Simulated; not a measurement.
# Ir2Sn8Li2, a composed functional: a self-consistent calculation at fixed positions

Program: an electronic-structure code (development build), plane waves with its own PAW datasets. The cell is strained, with displaced atoms. It was generated, and needn't be a real material.

## Input

Lengths are in Å, energies in eV and positions fractional. Keys for the starting density, mixing and convergence are left out.

```yaml
crystal:
  lattice:
    - [-0.005759, 6.538266, 0.071029]
    - [6.618065, -0.005759, 0.023925]
    - [3.285581, 3.20518, -5.685366]
  atoms:
    - { symbol: Ir, position: [0.255673, 0.252967, 0.5013] }
    - { symbol: Ir, position: [0.742078, 0.749064, 0.502515] }
    - { symbol: Sn, position: [0.693682, 0.5338, 0.261332] }
    - { symbol: Sn, position: [0.5227, 0.019554, 0.275166] }
    - { symbol: Sn, position: [0.025334, 0.204766, 0.274409] }
    - { symbol: Sn, position: [0.205067, 0.697369, 0.279994] }
    - { symbol: Sn, position: [0.782111, 0.288439, 0.73473] }
    - { symbol: Sn, position: [0.975832, 0.807609, 0.721566] }
    - { symbol: Sn, position: [0.473676, 0.967438, 0.74585] }
    - { symbol: Sn, position: [0.294544, 0.480102, 0.723742] }
    - { symbol: Li, position: [0.009118, 0.998203, 0.996649] }
    - { symbol: Li, position: [0.498658, 0.495533, 0.00321] }
kpoints:
  mp_grid: { grid: [3, 3, 3], shift: [0.0, 0.5, 0.5] }
magnetization:
  spin_polarized: false
scf:
  occupations: { method: fermi_dirac }
  lower_state_search: "off"
hamiltonian:
  pseudopotentials: { kind: paw }
  xc: { exchange: r2scan, correlation: pbesol }
basis:
  ecutwfc: 500
```

## Result

- Free energy: -72720.0637 eV per cell, -6060.0053 eV per atom (its zero depends on the PAW datasets)
- Energy extrapolated to zero smearing: -72720.0213 eV per cell
- Valence electrons: 152
- k-points at the start of the run: 14
- Spin: not polarised

Electrons near each atom are the smooth valence density's integral over a sphere (radii in Å: Ir 1.40, Sn 1.40, Li 1.40). The spheres may overlap, only waves up to 11 Å⁻¹ are summed, and the values aren't ionic charges.

| Atom | Electrons |
|---|---|
| Ir 1 | 16.08 |
| Ir 2 | 16.04 |
| Sn 3 | 12.29 |
| Sn 4 | 12.29 |
| Sn 5 | 12.26 |
| Sn 6 | 12.29 |
| Sn 7 | 12.27 |
| Sn 8 | 12.29 |
| Sn 9 | 12.29 |
| Sn 10 | 12.29 |
| Li 11 | 2.80 |
| Li 12 | 2.84 |

Long-wave Fourier components of the smooth valence density, as its integral over the cell times exp(-iG·r), in electrons:

| h k l | d, Å | Re | Im |
|---|---|---|---|
| 0 1 0 | 5.749 | 0.48 | 1.33 |
| 1 0 0 | 5.732 | -2.94 | -0.56 |
| 0 0 1 | 5.732 | -36.3 | 0.47 |
| 0 1 1 | 5.713 | 0.99 | 0.79 |
| 1 0 1 | 5.627 | -0.97 | 1.60 |
| 1 -1 0 | 4.655 | 8.38 | 2.05 |
| 1 1 1 | 4.646 | 5.12 | -0.36 |
| 1 1 0 | 3.646 | -15.2 | 0.25 |
| 1 -1 -1 | 3.632 | -18.1 | -0.51 |
| 1 -1 1 | 3.595 | -16.7 | -2.03 |
| 1 1 2 | 3.574 | -16.3 | -0.53 |
| 1 0 -1 | 3.330 | 0.04 | 1.31 |
| 0 1 -1 | 3.320 | 0.31 | -2.16 |
| 0 2 1 | 3.309 | -4.43 | 0.02 |

This state isn't known to be the ground state.
